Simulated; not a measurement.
# Cu2Sc2O4, PBE +U: a self-consistent calculation at fixed positions

Program: an electronic-structure code (development build), plane waves with its own PAW datasets. The cell matches entry 4000165 of the Crystallography Open Database, at 1.000 times its volume per atom.

## Input

Lengths are in Å, energies in eV and positions fractional. Keys for the starting density, mixing and convergence are left out.

```yaml
crystal:
  lattice:
    - [3.23192726, 0.0, 0.0]
    - [-1.61596363, 2.79893001, 0.0]
    - [0.0, 0.0, 11.41950964]
  atoms:
    - { symbol: Cu, position: [0.3333, 0.6667, 0.25] }
    - { symbol: Cu, position: [0.6666, 0.3333, 0.75] }
    - { symbol: Sc, position: [0.0, 0.0, 0.0] }
    - { symbol: Sc, position: [0.0, 0.0, 0.5] }
    - { symbol: O, position: [0.3333, 0.6667, 0.08976] }
    - { symbol: O, position: [0.6666, 0.3333, 0.58976] }
    - { symbol: O, position: [0.3333, 0.6667, 0.41024] }
    - { symbol: O, position: [0.6667, 0.3334, 0.91024] }
kpoints:
  mp_grid: { grid: [6, 6, 2], shift: [0.0, 0.0, 0.5] }
magnetization:
  spin_polarized: true
scf:
  occupations: { method: fermi_dirac }
hamiltonian:
  pseudopotentials: { kind: paw }
  xc: pbe
  hubbard:
    projectors: all-electron-ortho-atomic
    sites: [{ species: Cu, l: d, u_eff: 6.41 }]
basis:
  ecutwfc: 420
```

## Result

- Free energy: -19799.1201 eV per cell, -2474.8900 eV per atom (its zero depends on the PAW datasets)
- Energy extrapolated to zero smearing: -19799.1201 eV per cell
- Valence electrons: 84
- k-points at the start of the run: 36
- Spin: collinear, with every site's spin moment under 0.01 μB

Electrons near each atom are the smooth valence density's integral over a sphere (radii in Å: Cu 1.40, Sc 1.40, O 0.95). The spheres may overlap, only waves up to 11 Å⁻¹ are summed, and the values aren't ionic charges.

| Atom | Electrons |
|---|---|
| Cu 1 | 19.05 |
| Cu 2 | 19.05 |
| Sc 3 | 9.92 |
| Sc 4 | 9.92 |
| O 5 | 5.76 |
| O 6 | 5.77 |
| O 7 | 5.77 |
| O 8 | 5.76 |

Long-wave Fourier components of the smooth valence density, as its integral over the cell times exp(-iG·r), in electrons:

| h k l | d, Å | Re | Im |
|---|---|---|---|
| 0 0 2 | 5.710 | -7.22 | 0.00 |
| 0 0 4 | 2.855 | 29.7 | 0.00 |
| 1 0 0 | 2.799 | -10.9 | -0.01 |
| 1 -1 0 | 2.799 | -10.9 | -0.01 |
| 0 1 0 | 2.799 | -10.9 | 0.00 |
| 1 0 1 | 2.719 | -31.8 | -0.01 |
| 1 0 -1 | 2.719 | 31.8 | 0.01 |
| 1 -1 1 | 2.719 | 31.8 | 0.01 |
| 1 -1 -1 | 2.719 | -31.8 | -0.01 |
| 0 1 1 | 2.719 | 31.8 | 0.00 |
| 0 1 -1 | 2.719 | -31.9 | 0.00 |
| 1 0 2 | 2.513 | 20.6 | 0.01 |
| 1 0 -2 | 2.513 | 20.6 | 0.00 |
| 1 -1 2 | 2.513 | 20.6 | 0.00 |

This state isn't known to be the ground state.
